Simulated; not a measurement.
# Os2LuGe2, a composed functional: a self-consistent calculation at fixed positions

Program: an electronic-structure code (development build), plane waves with its own PAW datasets. The cell is a known structure type with other elements put in, then strained and with its atoms displaced. It was generated, and needn't be a real material.

## Input

Lengths are in Å, energies in eV and positions fractional. Keys for the starting density, mixing and convergence are left out.

```yaml
crystal:
  lattice:
    - [0.068328, 4.360696, 0.037238]
    - [4.088506, 0.068328, 0.033376]
    - [2.039637, 2.171244, -4.562893]
  atoms:
    - { symbol: Os, position: [0.705746, 0.288579, 0.522753] }
    - { symbol: Os, position: [0.214669, 0.763112, 0.529696] }
    - { symbol: Lu, position: [0.000906, 0.040827, 0.946525] }
    - { symbol: Ge, position: [0.401745, 0.395147, 0.244459] }
    - { symbol: Ge, position: [0.615276, 0.609834, 0.772348] }
kpoints:
  mp_grid: { grid: [5, 5, 4], shift: [0.0, 0.0, 0.0] }
magnetization:
  spin_polarized: false
scf:
  occupations: { method: gaussian, width: 0.1181 }
  lower_state_search: "off"
hamiltonian:
  pseudopotentials: { kind: paw }
  xc:
    exchange: { pbe: { weight: 1.0, kappa: 0.883, mu: 0.1359 } }
    correlation: pbesol
basis:
  ecutwfc: 420
```

## Result

- Free energy: -45694.1004 eV per cell, -9138.8201 eV per atom (its zero depends on the PAW datasets)
- Energy extrapolated to zero smearing: -45694.0921 eV per cell
- Valence electrons: 85
- k-points at the start of the run: 51
- Spin: not polarised

Electrons near each atom are the smooth valence density's integral over a sphere (radii in Å: Os 1.40, Lu 1.40, Ge 1.40). The spheres may overlap, only waves up to 11 Å⁻¹ are summed, and the values aren't ionic charges.

| Atom | Electrons |
|---|---|
| Os 1 | 15.29 |
| Os 2 | 15.17 |
| Lu 3 | 23.05 |
| Ge 4 | 13.84 |
| Ge 5 | 14.22 |

Long-wave Fourier components of the smooth valence density, as its integral over the cell times exp(-iG·r), in electrons:

| h k l | d, Å | Re | Im |
|---|---|---|---|
| 0 0 1 | 4.597 | -2.94 | 10.9 |
| 1 0 0 | 3.965 | 1.75 | 0.65 |
| 1 0 1 | 3.912 | 4.60 | 8.07 |
| 0 1 0 | 3.757 | -0.06 | -4.35 |
| 0 1 1 | 3.712 | 5.48 | 2.15 |
| 1 1 1 | 3.030 | 18.0 | 0.37 |
| 1 -1 0 | 2.934 | 19.3 | -3.71 |
| 1 1 0 | 2.559 | 33.9 | -2.94 |
| 1 0 -1 | 2.528 | 24.1 | -5.12 |
| 1 1 2 | 2.502 | 27.3 | 2.68 |
| 1 0 2 | 2.487 | 22.1 | 7.65 |
| 1 -1 -1 | 2.474 | 28.6 | 6.65 |
| 1 -1 1 | 2.473 | 27.9 | 11.8 |
| 0 1 -1 | 2.471 | 23.4 | -8.05 |

This state isn't known to be the ground state.
